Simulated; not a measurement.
# Tm2Cd4, a composed functional: a self-consistent calculation at fixed positions

Program: an electronic-structure code (development build), plane waves with its own PAW datasets. The cell is a crystal's, with a point defect. It was generated, and needn't be a real material.

## Input

Lengths are in Å, energies in eV and positions fractional. Keys for the starting density, mixing and convergence are left out.

```yaml
crystal:
  lattice:
    - [2.580376, 4.365051, -0.015]
    - [-2.50376, 4.308703, 3.595509]
    - [2.408647, -4.278016, 3.489514]
  atoms:
    - { symbol: Tm, position: [0.002842, 0.983606, 0.010777] }
    - { symbol: Tm, position: [0.981511, 0.493622, 0.479861] }
    - { symbol: Cd, position: [0.338828, 0.388801, 0.033261] }
    - { symbol: Cd, position: [0.317308, 0.875792, 0.528993] }
    - { symbol: Cd, position: [0.620455, 0.15967, 0.468465] }
    - { symbol: Cd, position: [0.673756, 0.643097, 0.939044] }
kpoints:
  mp_grid: { grid: [4, 3, 4], shift: [0.0, 0.5, 0.0] }
magnetization:
  spin_polarized: false
scf:
  occupations: { method: gaussian, width: 0.0715 }
  lower_state_search: "off"
hamiltonian:
  pseudopotentials: { kind: paw }
  xc:
    exchange: { pbe: { weight: 1.0, kappa: 1.269, mu: 0.2165 } }
    correlation: lyp
basis:
  ecutwfc: 420
```

## Result

- Free energy: -58831.5043 eV per cell, -9805.2507 eV per atom (its zero depends on the PAW datasets)
- Energy extrapolated to zero smearing: -58831.4592 eV per cell
- Valence electrons: 126
- k-points at the start of the run: 26
- Spin: not polarised

Electrons near each atom are the smooth valence density's integral over a sphere (radii in Å: Tm 1.40, Cd 1.40). The spheres may overlap, only waves up to 11 Å⁻¹ are summed, and the values aren't ionic charges.

| Atom | Electrons |
|---|---|
| Tm 1 | 20.89 |
| Tm 2 | 20.88 |
| Cd 3 | 18.78 |
| Cd 4 | 18.82 |
| Cd 5 | 18.80 |
| Cd 6 | 18.82 |

Long-wave Fourier components of the smooth valence density, as its integral over the cell times exp(-iG·r), in electrons:

| h k l | d, Å | Re | Im |
|---|---|---|---|
| 0 1 0 | 5.542 | -2.55 | 1.26 |
| 0 0 1 | 5.393 | -0.90 | -1.25 |
| 1 0 0 | 4.407 | 2.49 | -1.22 |
| 1 1 -1 | 4.328 | 5.21 | 6.32 |
| 0 1 -1 | 4.298 | 7.06 | 6.19 |
| 1 0 -1 | 4.133 | 6.03 | 4.49 |
| 1 1 0 | 4.112 | -0.01 | 0.68 |
| 0 1 1 | 3.541 | -14.6 | 6.17 |
| 1 -1 0 | 3.030 | 0.34 | -9.74 |
| 1 0 1 | 2.972 | -0.10 | -2.11 |
| 1 2 -1 | 2.970 | -1.76 | -4.64 |
| 1 1 -2 | 2.931 | -3.52 | 12.3 |
| 1 -1 -1 | 2.787 | 75.7 | 5.15 |
| 0 2 0 | 2.771 | 23.9 | 5.62 |

This state isn't known to be the ground state.
